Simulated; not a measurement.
# AgSi2, r2SCAN: a self-consistent calculation at fixed positions

Program: an electronic-structure code (development build), plane waves with its own PAW datasets. The cell is a known structure type with other elements put in, then strained and with its atoms displaced. It was generated, and needn't be a real material.

## Input

Lengths are in Å, energies in eV and positions fractional. Keys for the starting density, mixing and convergence are left out.

```yaml
crystal:
  lattice:
    - [3.696274, -0.015302, 0.008281]
    - [-1.861389, 3.284026, -0.091845]
    - [0.009457, -0.115651, 4.236406]
  atoms:
    - { symbol: Ag, position: [0.086147, 0.057355, 0.028948] }
    - { symbol: Si, position: [0.403689, 0.666574, 0.412187] }
    - { symbol: Si, position: [0.668699, 0.299744, 0.484127] }
kpoints:
  mp_grid: { grid: [6, 6, 4], shift: [0.0, 0.0, 0.0] }
magnetization:
  spin_polarized: false
scf:
  occupations: { method: fermi_dirac }
  lower_state_search: "off"
hamiltonian:
  pseudopotentials: { kind: paw }
  xc: r2scan
basis:
  ecutwfc: 500
```

## Result

- Free energy: -8879.6610 eV per cell, -2959.8870 eV per atom (its zero depends on the PAW datasets)
- Energy extrapolated to zero smearing: -8879.6426 eV per cell
- Valence electrons: 27
- k-points at the start of the run: 76
- Spin: not polarised

Electrons near each atom are the smooth valence density's integral over a sphere (radii in Å: Ag 1.40, Si 1.40). The spheres may overlap, only waves up to 11 Å⁻¹ are summed, and the values aren't ionic charges.

| Atom | Electrons |
|---|---|
| Ag 1 | 18.11 |
| Si 2 | 3.97 |
| Si 3 | 3.89 |

Long-wave Fourier components of the smooth valence density, as its integral over the cell times exp(-iG·r), in electrons:

| h k l | d, Å | Re | Im |
|---|---|---|---|
| 0 0 1 | 4.232 | 11.1 | -4.10 |
| 0 1 0 | 3.273 | 11.4 | -4.85 |
| 1 -1 0 | 3.229 | 12.0 | -2.01 |
| 1 0 0 | 3.208 | 9.56 | -6.44 |
| 0 1 -1 | 2.659 | 11.6 | -2.10 |
| 1 -1 1 | 2.606 | 11.3 | -4.05 |
| 1 0 -1 | 2.585 | 11.4 | -4.47 |
| 1 -1 -1 | 2.531 | 11.2 | -0.09 |
| 1 0 1 | 2.529 | 8.83 | -7.25 |
| 0 1 1 | 2.524 | 9.97 | -5.43 |
| 0 0 2 | 2.116 | 8.74 | -3.03 |
| 1 -2 0 | 1.885 | 7.24 | 1.52 |
| 1 1 0 | 1.872 | 4.45 | -5.95 |
| 2 -1 0 | 1.848 | 5.35 | -4.78 |

This state isn't known to be the ground state.
